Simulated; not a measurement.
# Sn2As4Zn2, HSE06: a self-consistent calculation at fixed positions

Program: an electronic-structure code (development build), plane waves with its own PAW datasets. The cell matches entry 2310651 of the Crystallography Open Database, at 0.981 times its volume per atom.

## Input

Lengths are in Å, energies in eV and positions fractional. Keys for the starting density, mixing and convergence are left out.

```yaml
crystal:
  lattice:
    - [0.0, 5.81389, 0.0]
    - [5.81389, 0.0, 0.0]
    - [2.906945, 2.906945, -5.81389]
  atoms:
    - { symbol: Sn, position: [0.5, 0.5, 0.0] }
    - { symbol: Sn, position: [0.25, 0.75, 0.5] }
    - { symbol: As, position: [0.375, 0.362, 0.75] }
    - { symbol: As, position: [0.638, 0.125, 0.25] }
    - { symbol: As, position: [0.875, 0.888, 0.75] }
    - { symbol: As, position: [0.112, 0.625, 0.25] }
    - { symbol: Zn, position: [0.0, 0.0, 0.0] }
    - { symbol: Zn, position: [0.75, 0.25, 0.5] }
kpoints:
  mp_grid: { grid: [2, 2, 2], shift: [0, 0, 0] }
magnetization:
  spin_polarized: false
scf:
  occupations: { method: fermi_dirac, width: 0.0315 }
hamiltonian:
  pseudopotentials: { kind: paw }
  xc: hse06
basis:
  ecutwfc: 420
```

## Result

The hybrid ran on the mesh above. Its free energy and density were then corrected to a 4×4×3 mesh, by adding the change that a PBE run showed between the two meshes.

- Free energy: -38125.6397 eV per cell, -4765.7050 eV per atom (its zero depends on the PAW datasets)
- Valence electrons: 112
- k-points at the start of the run: 4
- Spin: not polarised

Electrons near each atom are the smooth valence density's integral over a sphere (radii in Å: Sn 1.40, As 1.40, Zn 1.40). The spheres may overlap, only waves up to 11 Å⁻¹ are summed, and the values aren't ionic charges.

| Atom | Electrons |
|---|---|
| Sn 1 | 12.33 |
| Sn 2 | 12.33 |
| As 3 | 14.20 |
| As 4 | 14.20 |
| As 5 | 14.20 |
| As 6 | 14.20 |
| Zn 7 | 11.34 |
| Zn 8 | 11.34 |

Long-wave Fourier components of the smooth valence density, as its integral over the cell times exp(-iG·r), in electrons:

| h k l | d, Å | Re | Im |
|---|---|---|---|
| 0 1 0 | 5.200 | 0.68 | -0.68 |
| 0 1 1 | 5.200 | 0.68 | 0.68 |
| 1 0 0 | 5.200 | 0.68 | 0.68 |
| 1 0 1 | 5.200 | 0.68 | -0.68 |
| 1 1 0 | 3.357 | 35.6 | 43.2 |
| 1 1 2 | 3.357 | 35.6 | -43.2 |
| 1 -1 1 | 3.357 | 35.6 | 43.2 |
| 1 -1 -1 | 3.357 | 35.6 | -43.2 |
| 0 1 2 | 3.225 | -1.00 | 1.00 |
| 0 1 -1 | 3.225 | -1.00 | -1.00 |
| 1 0 2 | 3.225 | -1.00 | -1.00 |
| 1 0 -1 | 3.225 | -1.00 | 1.00 |
| 0 0 2 | 2.907 | -6.99 | 0.00 |
| 0 2 1 | 2.907 | -6.75 | 0.00 |

This state isn't known to be the ground state.
